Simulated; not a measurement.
# TmMg, PBE: a self-consistent calculation at fixed positions

Program: an electronic-structure code (development build), plane waves with its own PAW datasets. The cell is strained, with displaced atoms. It was generated, and needn't be a real material.

## Input

Lengths are in Å, energies in eV and positions fractional. Keys for the starting density, mixing and convergence are left out.

```yaml
crystal:
  lattice:
    - [3.61546, 0.013182, -0.00146]
    - [0.013182, 3.622025, -0.001106]
    - [-0.00146, -0.001106, 3.630264]
  atoms:
    - { symbol: Tm, position: [0.526505, 0.543675, 0.454996] }
    - { symbol: Mg, position: [0.97853, 0.060923, 0.989966] }
kpoints:
  mp_grid: { grid: [5, 5, 5], shift: [0.5, 0.0, 0.0] }
magnetization:
  spin_polarized: false
scf:
  occupations: { method: fermi_dirac }
  lower_state_search: "off"
hamiltonian:
  pseudopotentials: { kind: paw }
  xc: pbe
basis:
  ecutwfc: 420
```

## Result

- Free energy: -14835.1215 eV per cell, -7417.5607 eV per atom (its zero depends on the PAW datasets)
- Energy extrapolated to zero smearing: -14834.9414 eV per cell
- Valence electrons: 33
- k-points at the start of the run: 63
- Spin: not polarised

Electrons near each atom are the smooth valence density's integral over a sphere (radii in Å: Tm 1.40, Mg 1.40). The spheres may overlap, only waves up to 11 Å⁻¹ are summed, and the values aren't ionic charges.

| Atom | Electrons |
|---|---|
| Tm 1 | 20.91 |
| Mg 2 | 9.11 |

Long-wave Fourier components of the smooth valence density, as its integral over the cell times exp(-iG·r), in electrons:

| h k l | d, Å | Re | Im |
|---|---|---|---|
| 0 0 1 | 3.630 | -8.97 | -4.37 |
| 0 1 0 | 3.622 | -9.54 | 1.82 |
| 1 0 0 | 3.615 | -9.46 | 3.92 |
| 1 1 0 | 2.568 | 19.3 | -7.72 |
| 0 1 -1 | 2.565 | 18.0 | -10.4 |
| 0 1 1 | 2.563 | 20.5 | -1.94 |
| 1 0 -1 | 2.563 | 19.4 | -5.74 |
| 1 0 1 | 2.561 | 20.6 | 2.95 |
| 1 -1 0 | 2.550 | 19.8 | 4.77 |
| 1 1 -1 | 2.098 | -3.60 | 6.32 |
| 1 1 1 | 2.096 | -6.33 | 0.85 |
| 1 -1 -1 | 2.087 | -6.76 | 4.70 |
| 1 -1 1 | 2.086 | -6.39 | -1.43 |
| 0 0 2 | 1.815 | 14.3 | 6.33 |

This state isn't known to be the ground state.
